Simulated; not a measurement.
# O6Ba2Te2, PBE with spin-orbit coupling: a self-consistent calculation at fixed positions

Program: an electronic-structure code (development build), plane waves with its own PAW datasets. The cell is strained, with displaced atoms. It was generated, and needn't be a real material.

## Input

Lengths are in Å, energies in eV and positions fractional. Keys for the starting density, mixing and convergence are left out.

```yaml
crystal:
  lattice:
    - [4.72997, 0.118032, -0.012053]
    - [0.151406, 5.858883, 0.118787]
    - [-2.06546, 0.085116, 6.91775]
  atoms:
    - { symbol: O, position: [0.192075, 0.019021, 0.323236] }
    - { symbol: O, position: [0.81219, 0.522147, 0.671039] }
    - { symbol: O, position: [0.837497, 0.958411, 0.67574] }
    - { symbol: O, position: [0.207581, 0.502289, 0.339637] }
    - { symbol: O, position: [0.668896, 0.238347, 0.115771] }
    - { symbol: O, position: [0.33653, 0.749042, 0.89] }
    - { symbol: Ba, position: [0.333101, 0.237871, 0.680584] }
    - { symbol: Ba, position: [0.629014, 0.739292, 0.295197] }
    - { symbol: Te, position: [0.073811, 0.250382, 0.152033] }
    - { symbol: Te, position: [0.925087, 0.748575, 0.847255] }
kpoints:
  mp_grid: { grid: [4, 3, 3], shift: [0.0, 0.0, 0.0] }
magnetization:
  noncollinear: true
  spin_orbit: true
scf:
  occupations: { method: fermi_dirac }
hamiltonian:
  pseudopotentials: { kind: paw_fr }
  xc: pbe
basis:
  ecutwfc: 420
```

## Result

- Free energy: -29281.3640 eV per cell, -2928.1364 eV per atom (its zero depends on the PAW datasets)
- Energy extrapolated to zero smearing: -29281.3640 eV per cell
- Valence electrons: 88
- k-points at the start of the run: 19
- Spin: spinor wavefunctions, with every site's spin moment under 0.01 μB

Electrons near each atom are the smooth valence density's integral over a sphere (radii in Å: O 0.95, Ba 1.40, Te 1.40). The spheres may overlap, only waves up to 11 Å⁻¹ are summed, and the values aren't ionic charges.

| Atom | Electrons |
|---|---|
| O 1 | 5.80 |
| O 2 | 5.73 |
| O 3 | 5.92 |
| O 4 | 5.62 |
| O 5 | 5.68 |
| O 6 | 5.69 |
| Ba 7 | 7.32 |
| Ba 8 | 7.35 |
| Te 9 | 14.92 |
| Te 10 | 15.48 |

Long-wave Fourier components of the smooth valence density, as the integral over the cell of the density times exp(-iG·r), in electrons:

| h k l | d, Å | Re | Im |
|---|---|---|---|
| 0 0 1 | 6.908 | 8.39 | -0.36 |
| 0 1 0 | 5.850 | 0.03 | 1.76 |
| 0 1 1 | 4.555 | -17.2 | 0.37 |
| 1 0 0 | 4.523 | 17.2 | -1.31 |
| 1 0 -1 | 4.415 | 18.1 | -1.11 |
| 0 1 -1 | 4.378 | 18.7 | 0.06 |
| 1 1 0 | 3.687 | -9.87 | -0.81 |
| 1 1 -1 | 3.582 | 21.6 | 1.43 |
| 1 -1 0 | 3.478 | 10.8 | -0.18 |
| 1 -1 -1 | 3.470 | -23.2 | -0.65 |
| 0 0 2 | 3.454 | -22.4 | -0.80 |
| 1 0 1 | 3.364 | -6.56 | 3.29 |
| 1 0 -2 | 3.234 | -17.2 | 0.45 |
| 0 1 2 | 3.028 | -30.1 | -2.19 |

This state isn't known to be the ground state.
